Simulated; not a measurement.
# NaNiKF11, r2SCAN: a self-consistent calculation at fixed positions

Program: an electronic-structure code (development build), plane waves with its own PAW datasets. The cell is a crystal's, with a point defect. It was generated, and needn't be a real material.

## Input

Lengths are in Å, energies in eV and positions fractional. Keys for the starting density, mixing and convergence are left out.

```yaml
crystal:
  lattice:
    - [4.781754, 3.531612, -0.004289]
    - [4.788254, -3.540378, -0.006892]
    - [3.632052, -0.006015, -7.537723]
  atoms:
    - { symbol: Na, position: [0.000725, 0.012062, 0.993484] }
    - { symbol: Ni, position: [0.966329, 0.988484, 0.504985] }
    - { symbol: K, position: [0.479176, 0.505866, 0.227119] }
    - { symbol: F, position: [0.502997, 0.502408, 0.499757] }
    - { symbol: F, position: [0.344435, 0.677453, 0.002447] }
    - { symbol: F, position: [0.674185, 0.321851, 0.004573] }
    - { symbol: F, position: [0.256164, 0.226037, 0.353154] }
    - { symbol: F, position: [0.733849, 0.752224, 0.663477] }
    - { symbol: F, position: [0.225983, 0.281838, 0.909926] }
    - { symbol: F, position: [0.728947, 0.722583, 0.098644] }
    - { symbol: F, position: [0.216053, 0.793484, 0.686906] }
    - { symbol: F, position: [0.175402, 0.780584, 0.300978] }
    - { symbol: F, position: [0.785782, 0.184513, 0.320156] }
    - { symbol: F, position: [0.803517, 0.226738, 0.675328] }
kpoints:
  mp_grid: { grid: [4, 4, 3], shift: [0.0, 0.0, 0.0] }
magnetization:
  spin_polarized: false
scf:
  occupations: { method: tetrahedron }
  lower_state_search: "off"
hamiltonian:
  pseudopotentials: { kind: paw }
  xc: r2scan
basis:
  ecutwfc: 500
```

## Result

- Free energy: -17757.9723 eV per cell, -1268.4266 eV per atom (its zero depends on the PAW datasets)
- Valence electrons: 113
- k-points at the start of the run: 26
- Spin: not polarised

Electrons near each atom are the smooth valence density's integral over a sphere (radii in Å: Na 1.40, Ni 1.38, K 1.40, F 0.96). The spheres may overlap, only waves up to 11 Å⁻¹ are summed, and the values aren't ionic charges.

| Atom | Electrons |
|---|---|
| Na 1 | 8.27 |
| Ni 2 | 16.78 |
| K 3 | 8.36 |
| F 4 | 6.36 |
| F 5 | 6.44 |
| F 6 | 6.44 |
| F 7 | 6.51 |
| F 8 | 6.45 |
| F 9 | 6.39 |
| F 10 | 6.50 |
| F 11 | 6.40 |
| F 12 | 6.53 |
| F 13 | 6.54 |
| F 14 | 6.43 |

Long-wave Fourier components of the smooth valence density, as its integral over the cell times exp(-iG·r), in electrons:

| h k l | d, Å | Re | Im |
|---|---|---|---|
| 0 0 1 | 7.534 | -7.57 | -7.46 |
| 0 1 0 | 5.470 | 9.43 | 1.23 |
| 1 0 0 | 5.463 | 10.2 | 3.18 |
| 0 1 1 | 5.157 | -16.1 | 5.66 |
| 1 0 1 | 5.147 | -14.9 | 3.59 |
| 1 1 1 | 4.731 | -9.69 | -12.8 |
| 1 1 0 | 4.308 | 46.3 | 1.82 |
| 0 1 -1 | 3.938 | -9.81 | -5.62 |
| 1 0 -1 | 3.937 | -6.74 | -10.3 |
| 0 0 2 | 3.767 | 17.4 | -3.13 |
| 1 1 2 | 3.760 | 12.7 | -3.00 |
| 0 1 2 | 3.603 | 32.1 | -0.20 |
| 1 0 2 | 3.598 | 30.9 | 7.32 |
| 1 -1 0 | 3.536 | 29.2 | 5.00 |

This state isn't known to be the ground state.
